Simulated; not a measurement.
# Cu4S2, PBE0: a self-consistent calculation at fixed positions

Program: an electronic-structure code (development build), plane waves with its own PAW datasets. The cell is a known structure type with other elements put in, then strained and with its atoms displaced. It was generated, and needn't be a real material.

## Input

Lengths are in Å, energies in eV and positions fractional. Keys for the starting density, mixing and convergence are left out.

```yaml
crystal:
  lattice:
    - [1.911656, 3.19419, -0.052136]
    - [1.958618, -3.222997, 0.033233]
    - [0.037103, 0.102785, -7.766253]
  atoms:
    - { symbol: Cu, position: [0.415844, 0.561853, 0.74146], spin: 1.0 }
    - { symbol: Cu, position: [0.562733, 0.433879, 0.260823], spin: 1.0 }
    - { symbol: Cu, position: [0.986733, 0.990356, 0.50511], spin: 1.0 }
    - { symbol: Cu, position: [0.003687, 0.999929, 0.998075], spin: 1.0 }
    - { symbol: S, position: [0.790298, 0.21387, 0.745719], spin: 0.0 }
    - { symbol: S, position: [0.21415, 0.803877, 0.24792], spin: 0.0 }
kpoints:
  mp_grid: { grid: [3, 3, 1], shift: [0, 0, 0] }
magnetization:
  spin_polarized: true
scf:
  occupations: { method: gaussian, width: 0.0927 }
hamiltonian:
  pseudopotentials: { kind: paw }
  xc: pbe0
basis:
  ecutwfc: 420
```

## Result

The hybrid ran on the mesh above. Its free energy and density were then corrected to a 6×5×3 mesh, by adding the change that a PBE run showed between the two meshes.

- Free energy: -28303.6078 eV per cell, -4717.2680 eV per atom (its zero depends on the PAW datasets)
- Valence electrons: 88
- k-points at the start of the run: 5
- Spin: collinear, with every site's spin moment under 0.01 μB

Electrons near each atom are the smooth valence density's integral over a sphere (radii in Å: Cu 1.40, S 1.32). The spheres may overlap, only waves up to 11 Å⁻¹ are summed, and the values aren't ionic charges.

| Atom | Electrons |
|---|---|
| Cu 1 | 19.03 |
| Cu 2 | 18.99 |
| Cu 3 | 18.44 |
| Cu 4 | 18.27 |
| S 5 | 5.69 |
| S 6 | 5.65 |

Long-wave Fourier components of the smooth valence density, as its integral over the cell times exp(-iG·r), in electrons:

| h k l | d, Å | Re | Im |
|---|---|---|---|
| 0 0 1 | 7.764 | -2.28 | 0.81 |
| 0 0 2 | 3.882 | -7.23 | -0.49 |
| 0 1 0 | 3.336 | 4.14 | 0.44 |
| 1 0 0 | 3.292 | 4.64 | -0.95 |
| 1 -1 0 | 3.208 | 44.5 | 0.83 |
| 0 1 -1 | 3.071 | 8.03 | -0.86 |
| 0 1 1 | 3.059 | -4.67 | -0.48 |
| 1 0 1 | 3.055 | 9.45 | -0.06 |
| 1 0 -1 | 3.007 | -6.21 | -3.24 |
| 1 -1 1 | 2.993 | -25.9 | -1.29 |
| 1 -1 -1 | 2.937 | 23.4 | 0.00 |
| 0 0 3 | 2.588 | 5.08 | 1.71 |
| 1 0 2 | 2.539 | 48.5 | 1.44 |
| 0 1 -2 | 2.537 | 49.1 | 2.10 |

This state isn't known to be the ground state.
